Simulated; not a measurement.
# CsEuCl3, HSE06: a self-consistent calculation at fixed positions

Program: an electronic-structure code (development build), plane waves with its own PAW datasets. The cell is strained, with displaced atoms. It was generated, and needn't be a real material.

## Input

Lengths are in Å, energies in eV and positions fractional. Keys for the starting density, mixing and convergence are left out.

```yaml
crystal:
  lattice:
    - [5.574668, -0.059819, -0.160885]
    - [-0.059819, 5.637421, -0.000384]
    - [-0.161778, -0.000387, 5.697947]
  atoms:
    - { symbol: Cs, position: [0.013098, 0.99809, 0.975974] }
    - { symbol: Eu, position: [0.493001, 0.480945, 0.497305], spin: 7.0 }
    - { symbol: Cl, position: [0.516856, 0.496511, 0.989897] }
    - { symbol: Cl, position: [0.030657, 0.501657, 0.465297] }
    - { symbol: Cl, position: [0.514938, 0.009735, 0.504197] }
kpoints:
  mp_grid: { grid: [2, 2, 2], shift: [0, 0, 0] }
magnetization:
  spin_polarized: true
scf:
  occupations: { method: fermi_dirac }
hamiltonian:
  pseudopotentials: { kind: paw }
  xc: hse06
basis:
  ecutwfc: 420
```

## Result

- Free energy: -17696.4527 eV per cell, -3539.2905 eV per atom (its zero depends on the PAW datasets)
- Energy extrapolated to zero smearing: -17696.4527 eV per cell
- Valence electrons: 47
- k-points at the start of the run: 8
- Spin: collinear
- Total spin moment of the cell: about 7.0 μB

Electrons near each atom are the smooth valence density's integral over a sphere (radii in Å: Cs 1.40, Eu 1.40, Cl 1.28). The spheres may overlap, only waves up to 11 Å⁻¹ are summed, and the values aren't ionic charges. The spin moments are the program's own, from other spheres that don't overlap.

| Atom | Electrons | Spin moment, μB |
|---|---|---|
| Cs 1 | 6.67 | 0.00 |
| Eu 2 | 14.90 | 6.81 |
| Cl 3 | 6.26 | -0.01 |
| Cl 4 | 6.29 | -0.01 |
| Cl 5 | 6.28 | -0.01 |

Long-wave Fourier components of the smooth valence density, as its integral over the cell times exp(-iG·r), in electrons:

| h k l | d, Å | Re | Im |
|---|---|---|---|
| 0 0 1 | 5.691 | -13.6 | -0.04 |
| 0 1 0 | 5.636 | -13.5 | -2.03 |
| 1 0 0 | 5.567 | -13.6 | -1.09 |
| 1 0 -1 | 4.098 | 12.3 | 1.75 |
| 0 1 -1 | 4.007 | 11.5 | -0.13 |
| 1 -1 0 | 4.004 | 11.7 | -0.92 |
| 0 1 1 | 4.003 | 11.5 | 3.43 |
| 1 1 0 | 3.919 | 11.6 | 2.96 |
| 1 0 1 | 3.870 | 11.4 | 0.54 |
| 1 -1 -1 | 3.339 | 4.77 | -2.31 |
| 1 1 -1 | 3.291 | 4.63 | -5.12 |
| 1 -1 1 | 3.214 | 4.72 | 0.46 |
| 1 1 1 | 3.168 | 4.60 | -2.32 |
| 0 0 2 | 2.845 | 21.5 | 2.75 |

This state isn't known to be the ground state.
